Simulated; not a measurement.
# GeS4TbLi2, PBE: a self-consistent calculation at fixed positions

Program: an electronic-structure code (development build), plane waves with its own PAW datasets. The cell is a known structure type with other elements put in, then strained and with its atoms displaced. It was generated, and needn't be a real material.

## Input

Lengths are in Å, energies in eV and positions fractional. Keys for the starting density, mixing and convergence are left out.

```yaml
crystal:
  lattice:
    - [-3.249925, 3.265522, 3.882418]
    - [3.221264, -3.099236, 3.717878]
    - [3.413819, 3.26313, -3.742069]
  atoms:
    - { symbol: Ge, position: [0.51116, 0.511865, 0.015678] }
    - { symbol: S, position: [0.149437, 0.540708, 0.012238] }
    - { symbol: S, position: [0.456392, 0.467158, 0.605012] }
    - { symbol: S, position: [0.523968, 0.145077, 0.997828] }
    - { symbol: S, position: [0.840312, 0.850742, 0.373985] }
    - { symbol: Tb, position: [0.998771, 0.995637, 0.99542] }
    - { symbol: Li, position: [0.755648, 0.25272, 0.4998] }
    - { symbol: Li, position: [0.236, 0.74961, 0.477706] }
kpoints:
  mp_grid: { grid: [4, 4, 4], shift: [0.5, 0.0, 0.5] }
magnetization:
  spin_polarized: false
scf:
  occupations: { method: fermi_dirac }
  lower_state_search: "off"
hamiltonian:
  pseudopotentials: { kind: paw }
  xc: pbe
basis:
  ecutwfc: 420
```

## Result

- Free energy: -18260.5270 eV per cell, -2282.5659 eV per atom (its zero depends on the PAW datasets)
- Energy extrapolated to zero smearing: -18260.0745 eV per cell
- Valence electrons: 63
- k-points at the start of the run: 32
- Spin: not polarised

Electrons near each atom are the smooth valence density's integral over a sphere (radii in Å: Ge 1.40, S 1.32, Tb 1.40, Li 1.40). The spheres may overlap, only waves up to 11 Å⁻¹ are summed, and the values aren't ionic charges.

| Atom | Electrons |
|---|---|
| Ge 1 | 13.65 |
| S 2 | 5.43 |
| S 3 | 5.37 |
| S 4 | 5.48 |
| S 5 | 5.51 |
| Tb 6 | 16.78 |
| Li 7 | 2.77 |
| Li 8 | 2.85 |

Long-wave Fourier components of the smooth valence density, as its integral over the cell times exp(-iG·r), in electrons:

| h k l | d, Å | Re | Im |
|---|---|---|---|
| 1 0 0 | 5.056 | 0.07 | 0.54 |
| 1 0 -1 | 5.017 | 0.32 | -0.65 |
| 0 1 0 | 4.972 | 0.10 | 1.58 |
| 0 1 -1 | 4.843 | -0.02 | -0.29 |
| 0 0 1 | 4.768 | 24.3 | -1.75 |
| 1 -1 0 | 4.535 | 23.9 | -0.09 |
| 1 1 -1 | 3.797 | 13.7 | -0.33 |
| 1 -1 -1 | 3.314 | 16.9 | -0.10 |
| 1 -1 1 | 3.259 | 17.3 | -1.06 |
| 1 1 0 | 3.008 | 24.1 | 7.77 |
| 2 0 -1 | 2.965 | 24.9 | -8.91 |
| 1 1 -2 | 2.934 | 24.0 | 7.72 |
| 0 2 -1 | 2.861 | 23.5 | -8.20 |
| 0 1 1 | 2.815 | 4.15 | -2.37 |

This state isn't known to be the ground state.
